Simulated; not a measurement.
# Se6Fe2P2, PBE: a self-consistent calculation at fixed positions

Program: an electronic-structure code (development build), plane waves with its own PAW datasets. The cell is a crystal's, with a point defect. It was generated, and needn't be a real material.

## Input

Lengths are in Å, energies in eV and positions fractional. Keys for the starting density, mixing and convergence are left out.

```yaml
crystal:
  lattice:
    - [6.305085, -0.010607, -0.003186]
    - [-3.161728, 5.451853, -0.050454]
    - [-3.158961, 1.757507, 6.609067]
  atoms:
    - { symbol: Se, position: [0.537999, 0.444163, 0.667538] }
    - { symbol: Fe, position: [0.831305, 0.156797, 0.508484] }
    - { symbol: Fe, position: [0.152344, 0.840545, 0.498837] }
    - { symbol: Se, position: [0.587177, 0.071051, 0.739693] }
    - { symbol: Se, position: [0.941247, 0.789641, 0.736352] }
    - { symbol: Se, position: [0.227707, 0.430344, 0.737894] }
    - { symbol: P, position: [0.434576, 0.546226, 0.329462] }
    - { symbol: Se, position: [0.405987, 0.902438, 0.243516] }
    - { symbol: Se, position: [0.069585, 0.242464, 0.24861] }
    - { symbol: P, position: [0.754458, 0.5889, 0.254789] }
kpoints:
  mp_grid: { grid: [4, 4, 3], shift: [0.5, 0.0, 0.0] }
magnetization:
  spin_polarized: false
scf:
  occupations: { method: fermi_dirac }
  lower_state_search: "off"
hamiltonian:
  pseudopotentials: { kind: paw }
  xc: pbe
basis:
  ecutwfc: 420
```

## Result

- Free energy: -43283.8911 eV per cell, -4328.3891 eV per atom (its zero depends on the PAW datasets)
- Energy extrapolated to zero smearing: -43283.7316 eV per cell
- Valence electrons: 138
- k-points at the start of the run: 24
- Spin: not polarised

Electrons near each atom are the smooth valence density's integral over a sphere (radii in Å: Se 1.40, Fe 1.40, P 1.39). The spheres may overlap, only waves up to 11 Å⁻¹ are summed, and the values aren't ionic charges.

| Atom | Electrons |
|---|---|
| Se 1 | 15.46 |
| Fe 2 | 15.40 |
| Fe 3 | 15.40 |
| Se 4 | 14.96 |
| Se 5 | 14.97 |
| Se 6 | 15.09 |
| P 7 | 5.23 |
| Se 8 | 15.05 |
| Se 9 | 15.06 |
| P 10 | 4.35 |

Long-wave Fourier components of the smooth valence density, as its integral over the cell times exp(-iG·r), in electrons:

| h k l | d, Å | Re | Im |
|---|---|---|---|
| 0 0 1 | 6.624 | -41.3 | 20.1 |
| 0 1 0 | 5.278 | 11.6 | -5.94 |
| 1 -1 -1 | 5.258 | -9.66 | -7.79 |
| 1 0 0 | 5.241 | 2.76 | -8.81 |
| 1 -1 0 | 4.806 | -5.14 | 6.75 |
| 1 0 -1 | 4.799 | 5.27 | 4.54 |
| 0 1 1 | 4.737 | -6.95 | -11.8 |
| 0 1 -1 | 3.706 | -6.41 | 14.3 |
| 1 -1 -2 | 3.660 | -4.74 | -4.04 |
| 1 0 1 | 3.652 | -19.4 | -8.15 |
| 0 0 2 | 3.312 | -41.8 | -15.4 |
| 1 -1 1 | 3.228 | 15.7 | 13.2 |
| 1 0 -2 | 3.227 | 12.6 | 2.83 |
| 0 1 2 | 3.182 | 4.20 | 10.1 |

This state isn't known to be the ground state.
